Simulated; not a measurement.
# Ag6Cl4Ge6, PBE: a self-consistent calculation at fixed positions

Program: an electronic-structure code (development build), plane waves with its own PAW datasets. The cell is a known structure type with other elements put in, then strained and with its atoms displaced. It was generated, and needn't be a real material.

## Input

Lengths are in Å, energies in eV and positions fractional. Keys for the starting density, mixing and convergence are left out.

```yaml
crystal:
  lattice:
    - [-0.08571, 3.898394, -0.120311]
    - [8.036431, -2.129185, 0.048036]
    - [1.379361, 0.26683, -10.066059]
  atoms:
    - { symbol: Ag, position: [0.405857, 0.771092, 0.466462] }
    - { symbol: Ag, position: [0.639505, 0.244734, 0.505283] }
    - { symbol: Ag, position: [0.711053, 0.362007, 0.853638] }
    - { symbol: Ag, position: [0.277673, 0.603611, 0.148537] }
    - { symbol: Ag, position: [0.514209, 0.974671, 0.815138] }
    - { symbol: Ag, position: [0.536793, 0.037527, 0.164617] }
    - { symbol: Cl, position: [0.703692, 0.525052, 0.644587] }
    - { symbol: Cl, position: [0.224092, 0.491901, 0.380694] }
    - { symbol: Ge, position: [0.070896, 0.127228, 0.964462] }
    - { symbol: Ge, position: [0.884075, 0.849008, 0.038956] }
    - { symbol: Cl, position: [0.303496, 0.616805, 0.859844] }
    - { symbol: Cl, position: [0.723394, 0.398418, 0.126076] }
    - { symbol: Ge, position: [0.935586, 0.964611, 0.599031] }
    - { symbol: Ge, position: [0.062217, 0.049335, 0.380032] }
    - { symbol: Ge, position: [0.088513, 0.205745, 0.72611] }
    - { symbol: Ge, position: [0.849011, 0.793176, 0.297751] }
kpoints:
  mp_grid: { grid: [5, 3, 2], shift: [0.0, 0.5, 0.5] }
magnetization:
  spin_polarized: false
scf:
  occupations: { method: fermi_dirac }
  lower_state_search: "off"
hamiltonian:
  pseudopotentials: { kind: paw }
  xc: pbe
basis:
  ecutwfc: 420
```

## Result

- Free energy: -75627.5852 eV per cell, -4726.7241 eV per atom (its zero depends on the PAW datasets)
- Energy extrapolated to zero smearing: -75627.4951 eV per cell
- Valence electrons: 226
- k-points at the start of the run: 15
- Spin: not polarised

Electrons near each atom are the smooth valence density's integral over a sphere (radii in Å: Ag 1.40, Cl 1.28, Ge 1.40). The spheres may overlap, only waves up to 11 Å⁻¹ are summed, and the values aren't ionic charges.

| Atom | Electrons |
|---|---|
| Ag 1 | 18.10 |
| Ag 2 | 17.91 |
| Ag 3 | 18.07 |
| Ag 4 | 18.10 |
| Ag 5 | 18.07 |
| Ag 6 | 18.02 |
| Cl 7 | 6.23 |
| Cl 8 | 6.26 |
| Ge 9 | 13.11 |
| Ge 10 | 12.94 |
| Cl 11 | 6.18 |
| Cl 12 | 6.25 |
| Ge 13 | 13.02 |
| Ge 14 | 13.10 |
| Ge 15 | 13.01 |
| Ge 16 | 13.09 |

Long-wave Fourier components of the smooth valence density, as its integral over the cell times exp(-iG·r), in electrons:

| h k l | d, Å | Re | Im |
|---|---|---|---|
| 0 0 1 | 10.050 | 1.84 | -2.37 |
| 0 1 0 | 7.910 | 38.6 | -2.93 |
| 0 1 1 | 6.685 | 29.2 | -1.03 |
| 0 1 -1 | 5.833 | -38.7 | -4.04 |
| 0 0 2 | 5.025 | 5.66 | 6.65 |
| 0 1 2 | 4.537 | 11.6 | 3.49 |
| 0 1 -2 | 3.997 | -2.54 | -1.52 |
| 0 2 0 | 3.955 | 7.21 | -2.51 |
| 0 2 1 | 3.868 | 7.95 | -5.00 |
| 1 -1 0 | 3.824 | -6.85 | 13.2 |
| 1 0 0 | 3.733 | -5.35 | 13.2 |
| 1 0 1 | 3.608 | -9.25 | 0.62 |
| 1 -1 1 | 3.605 | -0.02 | -1.73 |
| 1 -1 -1 | 3.544 | -10.0 | 1.20 |

This state isn't known to be the ground state.
